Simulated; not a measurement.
# H2Os2, a composed functional: a self-consistent calculation at fixed positions

Program: an electronic-structure code (development build), plane waves with its own PAW datasets. The cell is a known structure type with other elements put in, then strained and with its atoms displaced. It was generated, and needn't be a real material.

## Input

Lengths are in Å, energies in eV and positions fractional. Keys for the starting density, mixing and convergence are left out.

```yaml
crystal:
  lattice:
    - [4.006521, 0.034694, -0.06215]
    - [0.041959, 4.736634, -0.068856]
    - [-0.041075, -0.059642, 4.294964]
  atoms:
    - { symbol: H, position: [0.012254, 0.181202, 0.27787] }
    - { symbol: H, position: [0.970417, 0.853086, 0.778512] }
    - { symbol: Os, position: [0.51201, 0.671975, 0.24896] }
    - { symbol: Os, position: [0.513517, 0.338343, 0.771875] }
kpoints:
  mp_grid: { grid: [5, 4, 4], shift: [0.0, 0.0, 0.0] }
magnetization:
  spin_polarized: false
scf:
  occupations: { method: fermi_dirac }
  lower_state_search: "off"
hamiltonian:
  pseudopotentials: { kind: paw }
  xc: { exchange: pbe, correlation: lda }
basis:
  ecutwfc: 420
```

## Result

- Free energy: -22968.6574 eV per cell, -5742.1643 eV per atom (its zero depends on the PAW datasets)
- Energy extrapolated to zero smearing: -22968.5396 eV per cell
- Valence electrons: 34
- k-points at the start of the run: 42
- Spin: not polarised

Electrons near each atom are the smooth valence density's integral over a sphere (radii in Å: H 0.66, Os 1.40). The spheres may overlap, only waves up to 11 Å⁻¹ are summed, and the values aren't ionic charges.

| Atom | Electrons |
|---|---|
| H 1 | 0.46 |
| H 2 | 0.46 |
| Os 3 | 14.25 |
| Os 4 | 14.25 |

Long-wave Fourier components of the smooth valence density, as its integral over the cell times exp(-iG·r), in electrons:

| h k l | d, Å | Re | Im |
|---|---|---|---|
| 0 1 0 | 4.735 | -11.7 | 0.32 |
| 0 0 1 | 4.293 | 1.76 | -0.11 |
| 1 0 0 | 4.005 | -21.0 | 1.90 |
| 0 1 -1 | 3.225 | -16.1 | -0.49 |
| 0 1 1 | 3.137 | 14.3 | -1.18 |
| 1 1 0 | 3.084 | 9.94 | -1.09 |
| 1 -1 0 | 3.033 | 9.99 | -0.30 |
| 1 0 -1 | 2.965 | -1.07 | 0.06 |
| 1 0 1 | 2.893 | -1.55 | 0.22 |
| 1 1 -1 | 2.550 | 14.3 | -0.50 |
| 1 -1 -1 | 2.478 | -12.6 | -0.48 |
| 1 -1 1 | 2.476 | 13.6 | -1.47 |
| 1 1 1 | 2.461 | -12.4 | 2.29 |
| 0 2 0 | 2.367 | -6.91 | 0.51 |

This state isn't known to be the ground state.
